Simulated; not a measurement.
# B2O8Ge2Li2, a composed functional: a self-consistent calculation at fixed positions

Program: an electronic-structure code (development build), plane waves with its own PAW datasets. The cell is strained, with displaced atoms. It was generated, and needn't be a real material.

## Input

Lengths are in Å, energies in eV and positions fractional. Keys for the starting density, mixing and convergence are left out.

```yaml
crystal:
  lattice:
    - [-2.256104, 2.34962, 3.525177]
    - [4.567798, 0.047871, 0.005035]
    - [2.351846, 7.062861, -3.471857]
  atoms:
    - { symbol: B, position: [0.12234, 0.242838, 0.623656] }
    - { symbol: B, position: [0.6267, 0.249194, 0.125] }
    - { symbol: O, position: [0.338863, 0.305764, 0.080376] }
    - { symbol: O, position: [0.840865, 0.30439, 0.578811] }
    - { symbol: O, position: [0.223372, 0.15518, 0.479206] }
    - { symbol: O, position: [0.718036, 0.159825, 0.980562] }
    - { symbol: O, position: [0.054667, 0.964956, 0.791582] }
    - { symbol: O, position: [0.559945, 0.970013, 0.288835] }
    - { symbol: O, position: [0.381468, 0.575762, 0.652501] }
    - { symbol: O, position: [0.881629, 0.574935, 0.15348] }
    - { symbol: Ge, position: [0.99217, 0.994787, 0.997415] }
    - { symbol: Ge, position: [0.503927, 0.005961, 0.499219] }
    - { symbol: Li, position: [0.245222, 0.506706, 0.244288] }
    - { symbol: Li, position: [0.745287, 0.499293, 0.746909] }
kpoints:
  mp_grid: { grid: [4, 5, 3], shift: [0.5, 0.0, 0.5] }
magnetization:
  spin_polarized: false
scf:
  occupations: { method: fermi_dirac, width: 0.0554 }
  lower_state_search: "off"
hamiltonian:
  pseudopotentials: { kind: paw }
  xc: { exchange: { rpbe: 0.79, b88: 0.21 }, correlation: lda }
basis:
  ecutwfc: 420
```

## Result

- Free energy: -14037.4395 eV per cell, -1002.6743 eV per atom (its zero depends on the PAW datasets)
- Energy extrapolated to zero smearing: -14037.4395 eV per cell
- Valence electrons: 88
- k-points at the start of the run: 30
- Spin: not polarised

Electrons near each atom are the smooth valence density's integral over a sphere (radii in Å: B 1.15, O 0.95, Ge 1.40, Li 1.40). The spheres may overlap, only waves up to 11 Å⁻¹ are summed, and the values aren't ionic charges.

| Atom | Electrons |
|---|---|
| B 1 | 4.53 |
| B 2 | 4.68 |
| O 3 | 5.82 |
| O 4 | 5.86 |
| O 5 | 5.90 |
| O 6 | 5.89 |
| O 7 | 5.90 |
| O 8 | 5.89 |
| O 9 | 5.85 |
| O 10 | 5.88 |
| Ge 11 | 14.34 |
| Ge 12 | 14.40 |
| Li 13 | 3.17 |
| Li 14 | 3.17 |

Long-wave Fourier components of the smooth valence density, as the integral over the cell of the density times exp(-iG·r), in electrons:

| h k l | d, Å | Re | Im |
|---|---|---|---|
| 0 0 1 | 7.779 | 0.09 | -0.03 |
| 1 0 0 | 4.214 | -0.05 | 0.92 |
| 0 1 1 | 3.981 | -0.30 | 0.84 |
| 1 0 1 | 3.931 | 20.9 | 14.4 |
| 1 -1 0 | 3.918 | -0.21 | -0.15 |
| 0 0 2 | 3.889 | 20.0 | -13.6 |
| 0 1 0 | 3.833 | 20.1 | -14.4 |
| 1 -1 -1 | 3.826 | 20.6 | -13.2 |
| 1 0 -1 | 3.514 | 18.0 | 0.02 |
| 0 1 2 | 3.312 | 16.6 | 1.20 |
| 1 -1 1 | 3.244 | 16.6 | 1.20 |
| 1 -1 -2 | 3.093 | -0.32 | -0.46 |
| 0 1 -1 | 3.070 | 0.01 | 0.55 |
| 1 0 2 | 3.069 | -0.18 | 0.86 |

This state isn't known to be the ground state.
